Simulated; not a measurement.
# ReBr2, revPBE with spin-orbit coupling: a self-consistent calculation at fixed positions

Program: an electronic-structure code (development build), plane waves with its own PAW datasets. The cell is a known structure type with other elements put in, then strained and with its atoms displaced. It was generated, and needn't be a real material.

## Input

Lengths are in Å, energies in eV and positions fractional. Keys for the starting density, mixing and convergence are left out.

```yaml
crystal:
  lattice:
    - [3.82479, -0.068715, 0.036988]
    - [-1.971904, 3.357061, -0.098264]
    - [0.061022, -0.151963, 6.619279]
  atoms:
    - { symbol: Re, position: [0.97278, 0.980866, 0.979245] }
    - { symbol: Br, position: [0.350428, 0.66082, 0.283725] }
    - { symbol: Br, position: [0.672087, 0.325086, 0.751154] }
kpoints:
  mp_grid: { grid: [6, 5, 3], shift: [0.0, 0.0, 0.0] }
magnetization:
  noncollinear: true
  spin_orbit: true
scf:
  occupations: { method: cold, width: 0.1415 }
hamiltonian:
  pseudopotentials: { kind: paw_fr }
  xc: revpbe
basis:
  ecutwfc: 420
```

## Result

- Free energy: -16477.6434 eV per cell, -5492.5478 eV per atom (its zero depends on the PAW datasets)
- Energy extrapolated to zero smearing: -16477.6418 eV per cell
- Valence electrons: 29
- k-points at the start of the run: 46
- Spin: spinor wavefunctions, with every site's spin moment under 0.01 μB

Electrons near each atom are the smooth valence density's integral over a sphere (radii in Å: Re 1.40, Br 1.40). The spheres may overlap, only waves up to 11 Å⁻¹ are summed, and the values aren't ionic charges.

| Atom | Electrons |
|---|---|
| Re 1 | 13.15 |
| Br 2 | 5.99 |
| Br 3 | 6.08 |

Long-wave Fourier components of the smooth valence density, as its integral over the cell times exp(-iG·r), in electrons:

| h k l | d, Å | Re | Im |
|---|---|---|---|
| 0 0 1 | 6.613 | 11.7 | 1.74 |
| 1 -1 0 | 3.364 | 5.95 | 0.86 |
| 0 1 0 | 3.318 | 5.68 | 0.98 |
| 0 0 2 | 3.307 | 2.32 | 3.88 |
| 1 0 0 | 3.263 | 5.31 | 1.75 |
| 1 -1 1 | 3.047 | 13.3 | 0.39 |
| 0 1 -1 | 3.023 | 3.68 | -0.84 |
| 1 -1 -1 | 2.952 | 3.51 | -0.65 |
| 1 0 -1 | 2.935 | 12.8 | 0.46 |
| 1 0 1 | 2.917 | 3.43 | 3.20 |
| 0 1 1 | 2.912 | 12.4 | 1.72 |
| 1 -1 2 | 2.405 | 6.76 | 1.64 |
| 0 1 -2 | 2.399 | 8.27 | -0.37 |
| 1 0 -2 | 2.332 | 6.89 | -0.40 |

A later search on this cell and these settings reached a state 12 meV per atom lower, so the state above isn't the ground state.
